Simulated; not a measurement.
# Ni2TiSn, a composed functional: a self-consistent calculation at fixed positions

Program: an electronic-structure code (development build), plane waves with its own PAW datasets. The cell matches entry 1538588 of the Crystallography Open Database, at 0.999 times its volume per atom.

## Input

Lengths are in Å, energies in eV and positions fractional. Keys for the starting density, mixing and convergence are left out.

```yaml
crystal:
  lattice:
    - [0.0, 3.04323, 3.04323]
    - [3.04323, 0.0, 3.04323]
    - [3.04323, 3.04323, 0.0]
  atoms:
    - { symbol: Ni, position: [0.25, 0.25, 0.25], spin: 2.0 }
    - { symbol: Ni, position: [0.75, 0.75, 0.75], spin: 2.0 }
    - { symbol: Ti, position: [0.5, 0.5, 0.5], spin: 1.0 }
    - { symbol: Sn, position: [0.0, 0.0, 0.0] }
kpoints:
  mp_grid: { grid: [3, 3, 3], shift: [0, 0, 0] }
magnetization:
  spin_polarized: true
scf:
  occupations: { method: fermi_dirac }
hamiltonian:
  pseudopotentials: { kind: paw }
  xc:
    exchange: pbe
    correlation: pbe
    exx: { coeff: 0.195, omega: 0.195 }
basis:
  ecutwfc: 420
```

## Result

The hybrid ran on the mesh above. Its free energy and density were then corrected to a 5×5×5 mesh, by adding the change that a PBE run showed between the two meshes.

- Free energy: -20204.7441 eV per cell, -5051.1860 eV per atom (its zero depends on the PAW datasets)
- Valence electrons: 62
- k-points at the start of the run: 4
- Spin: collinear
- Total spin moment of the cell: about 0.4 μB

Electrons near each atom are the smooth valence density's integral over a sphere (radii in Å: Ni 1.38, Ti 1.40, Sn 1.40). The spheres may overlap, only waves up to 11 Å⁻¹ are summed, and the values aren't ionic charges. The spin moments are the program's own, from other spheres that don't overlap.

| Atom | Electrons | Spin moment, μB |
|---|---|---|
| Ni 1 | 17.88 | 0.10 |
| Ni 2 | 17.88 | 0.10 |
| Ti 3 | 10.96 | 0.15 |
| Sn 4 | 12.62 | 0.01 |

Long-wave Fourier components of the smooth valence density, as its integral over the cell times exp(-iG·r), in electrons:

| h k l | d, Å | Re | Im |
|---|---|---|---|
| 0 0 1 | 3.514 | 1.12 | 0.00 |
| 0 1 0 | 3.514 | 1.12 | 0.00 |
| 1 0 0 | 3.514 | 1.12 | 0.00 |
| 1 1 1 | 3.514 | 1.12 | 0.00 |
| 0 1 1 | 3.043 | -12.0 | 0.00 |
| 1 0 1 | 3.043 | -12.0 | 0.00 |
| 1 1 0 | 3.043 | -12.0 | 0.00 |
| 0 1 -1 | 2.152 | 33.2 | 0.00 |
| 1 0 -1 | 2.152 | 33.2 | 0.00 |
| 1 1 2 | 2.152 | 33.2 | 0.00 |
| 1 2 1 | 2.152 | 33.2 | 0.00 |
| 1 -1 0 | 2.152 | 33.2 | 0.00 |
| 2 1 1 | 2.152 | 33.2 | 0.00 |
| 0 1 2 | 1.835 | 0.39 | 0.00 |

This state isn't known to be the ground state.
